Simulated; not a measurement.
# Zr8O16, PBE +U: a self-consistent calculation at fixed positions

Program: an electronic-structure code (development build), plane waves with its own PAW datasets. The cell is a crystal's, with a point defect. It was generated, and needn't be a real material.

## Input

Lengths are in Å, energies in eV and positions fractional. Keys for the starting density, mixing and convergence are left out.

```yaml
crystal:
  lattice:
    - [0.0, 5.13714661, 5.13714661]
    - [5.13714661, 0.0, 5.13714661]
    - [5.13714661, 5.13714661, 0.0]
  atoms:
    - { symbol: Zr, position: [0.007613445, 0.007613445, 0.007613445] }
    - { symbol: Zr, position: [0.007613445, 0.007613445, 0.477159665] }
    - { symbol: Zr, position: [0.007613445, 0.477159665, 0.007613445] }
    - { symbol: Zr, position: [0.0, 0.5, 0.5] }
    - { symbol: Zr, position: [0.477159665, 0.007613445, 0.007613445] }
    - { symbol: Zr, position: [0.5, 0.0, 0.5] }
    - { symbol: Zr, position: [0.5, 0.5, 0.0] }
    - { symbol: Zr, position: [0.5, 0.5, 0.5] }
    - { symbol: O, position: [0.125, 0.125, 0.125] }
    - { symbol: O, position: [0.125, 0.125, 0.625] }
    - { symbol: O, position: [0.125, 0.625, 0.125] }
    - { symbol: O, position: [0.125, 0.625, 0.625] }
    - { symbol: O, position: [0.625, 0.125, 0.125] }
    - { symbol: O, position: [0.625, 0.125, 0.625] }
    - { symbol: O, position: [0.625, 0.625, 0.125] }
    - { symbol: O, position: [0.625, 0.625, 0.625] }
    - { symbol: O, position: [0.375, 0.375, 0.375] }
    - { symbol: O, position: [0.375, 0.375, 0.875] }
    - { symbol: O, position: [0.375, 0.875, 0.375] }
    - { symbol: O, position: [0.375, 0.875, 0.875] }
    - { symbol: O, position: [0.875, 0.375, 0.375] }
    - { symbol: O, position: [0.875, 0.375, 0.875] }
    - { symbol: O, position: [0.875, 0.875, 0.375] }
    - { symbol: O, position: [0.875, 0.875, 0.875], spin: 1.0 }
kpoints:
  mp_grid: { grid: [3, 3, 3], shift: [0.0, 0.0, 0.0] }
magnetization:
  spin_polarized: true
scf:
  occupations: { method: fermi_dirac, width: 0.0407 }
hamiltonian:
  pseudopotentials: { kind: paw }
  xc: pbe
  hubbard:
    projectors: all-electron-ortho-atomic
    sites: [{ species: O, l: p, u_eff: 6.3 }]
basis:
  ecutwfc: 420
total_charge: 1
```

## Result

- Free energy: -42560.3472 eV per cell, -1773.3478 eV per atom (its zero depends on the PAW datasets)
- Energy extrapolated to zero smearing: -42560.3472 eV per cell
- Valence electrons: 191
- k-points at the start of the run: 14 (the crystal's symmetry wasn't imposed)
- Spin: collinear
- Total spin moment of the cell: about 1.0 μB

Electrons near each atom are the smooth valence density's integral over a sphere (radii in Å: Zr 1.40, O 0.95). The spheres may overlap, only waves up to 11 Å⁻¹ are summed, and the values aren't ionic charges. The spin moments are the program's own, from other spheres that don't overlap.

| Atom | Electrons | Spin moment, μB |
|---|---|---|
| Zr 1 | 9.95 | 0.00 |
| Zr 2 | 9.95 | 0.00 |
| Zr 3 | 9.95 | 0.00 |
| Zr 4 | 9.88 | 0.00 |
| Zr 5 | 9.95 | 0.00 |
| Zr 6 | 9.88 | 0.00 |
| Zr 7 | 9.88 | 0.00 |
| Zr 8 | 9.88 | 0.00 |
| O 9 | 5.98 | 0.01 |
| O 10 | 5.83 | 0.00 |
| O 11 | 5.83 | 0.00 |
| O 12 | 5.82 | 0.07 |
| O 13 | 5.82 | 0.07 |
| O 14 | 5.83 | 0.00 |
| O 15 | 5.83 | 0.00 |
| O 16 | 5.85 | 0.00 |
| O 17 | 5.85 | 0.01 |
| O 18 | 5.87 | 0.00 |
| O 19 | 5.87 | 0.00 |
| O 20 | 5.87 | 0.00 |
| O 21 | 5.87 | 0.00 |
| O 22 | 5.87 | 0.00 |
| O 23 | 5.87 | 0.00 |
| O 24 | 5.55 | 0.80 |

Long-wave Fourier components of the smooth valence density, as its integral over the cell times exp(-iG·r), in electrons:

| h k l | d, Å | Re | Im |
|---|---|---|---|
| 0 0 1 | 5.932 | -0.12 | -2.74 |
| 0 1 0 | 5.932 | -0.12 | -2.74 |
| 1 0 0 | 5.932 | -0.12 | -2.74 |
| 1 1 1 | 5.932 | 0.12 | -2.74 |
| 0 1 1 | 5.137 | 0.00 | -3.33 |
| 1 0 1 | 5.137 | 0.00 | -3.47 |
| 1 1 0 | 5.137 | 0.00 | -3.47 |
| 0 1 -1 | 3.632 | -0.12 | 0.00 |
| 1 0 -1 | 3.632 | 0.03 | 0.00 |
| 1 1 2 | 3.632 | -0.03 | 0.00 |
| 1 2 1 | 3.632 | -0.03 | 0.00 |
| 1 -1 0 | 3.632 | 0.03 | 0.00 |
| 2 1 1 | 3.632 | 0.12 | 0.00 |
| 0 1 2 | 3.098 | -0.15 | -0.67 |

This state isn't known to be the ground state.
